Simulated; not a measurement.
# N2PLi2, PBE: a self-consistent calculation at fixed positions

Program: an electronic-structure code (development build), plane waves with its own PAW datasets. The cell is disordered. It was generated, and needn't be a real material.

## Input

Lengths are in Å, energies in eV and positions fractional. Keys for the starting density, mixing and convergence are left out.

```yaml
crystal:
  lattice:
    - [4.32064, -1.067957, -0.473515]
    - [-0.65871, 4.539772, -0.042399]
    - [-0.693822, 0.357821, 4.202882]
  atoms:
    - { symbol: "N", position: [0.271091, 0.613324, 0.690022] }
    - { symbol: "N", position: [0.190734, 0.509846, 0.146582] }
    - { symbol: P, position: [0.753635, 0.668428, 0.165533] }
    - { symbol: Li, position: [0.503083, 0.066494, 0.358072] }
    - { symbol: Li, position: [0.087537, 0.040908, 0.74857] }
kpoints:
  mp_grid: { grid: [5, 4, 5], shift: [0.5, 0.0, 0.5] }
magnetization:
  spin_polarized: false
scf:
  occupations: { method: fermi_dirac }
  lower_state_search: "off"
hamiltonian:
  pseudopotentials: { kind: paw }
  xc: pbe
basis:
  ecutwfc: 420
```

## Result

- Free energy: -1927.7075 eV per cell, -385.5415 eV per atom (its zero depends on the PAW datasets)
- Energy extrapolated to zero smearing: -1927.6645 eV per cell
- Valence electrons: 21
- k-points at the start of the run: 51
- Spin: not polarised

Electrons near each atom are the smooth valence density's integral over a sphere (radii in Å: N 1.02, P 1.39, Li 1.40). The spheres may overlap, only waves up to 11 Å⁻¹ are summed, and the values aren't ionic charges.

| Atom | Electrons |
|---|---|
| N 1 | 4.31 |
| N 2 | 4.31 |
| P 3 | 4.04 |
| Li 4 | 2.49 |
| Li 5 | 2.50 |

Long-wave Fourier components of the smooth valence density, as its integral over the cell times exp(-iG·r), in electrons:

| h k l | d, Å | Re | Im |
|---|---|---|---|
| 0 1 0 | 4.255 | -4.59 | 4.09 |
| 0 0 1 | 4.103 | 1.00 | -1.42 |
| 1 0 0 | 4.003 | 0.74 | -5.97 |
| 1 -1 0 | 3.651 | -1.44 | 4.06 |
| 1 0 -1 | 3.341 | -1.32 | -1.17 |
| 1 -1 -1 | 3.112 | 2.64 | -0.30 |
| 0 1 -1 | 2.966 | -1.63 | -0.96 |
| 0 1 1 | 2.941 | -3.22 | 1.77 |
| 1 0 1 | 2.548 | 4.31 | 1.63 |
| 1 1 0 | 2.498 | 0.02 | 3.30 |
| 1 -1 1 | 2.457 | 0.63 | 2.34 |
| 1 1 -1 | 2.316 | -2.30 | -4.72 |
| 1 -2 0 | 2.246 | 3.16 | -4.03 |
| 2 -1 -1 | 2.154 | -3.03 | 0.24 |

This state isn't known to be the ground state.
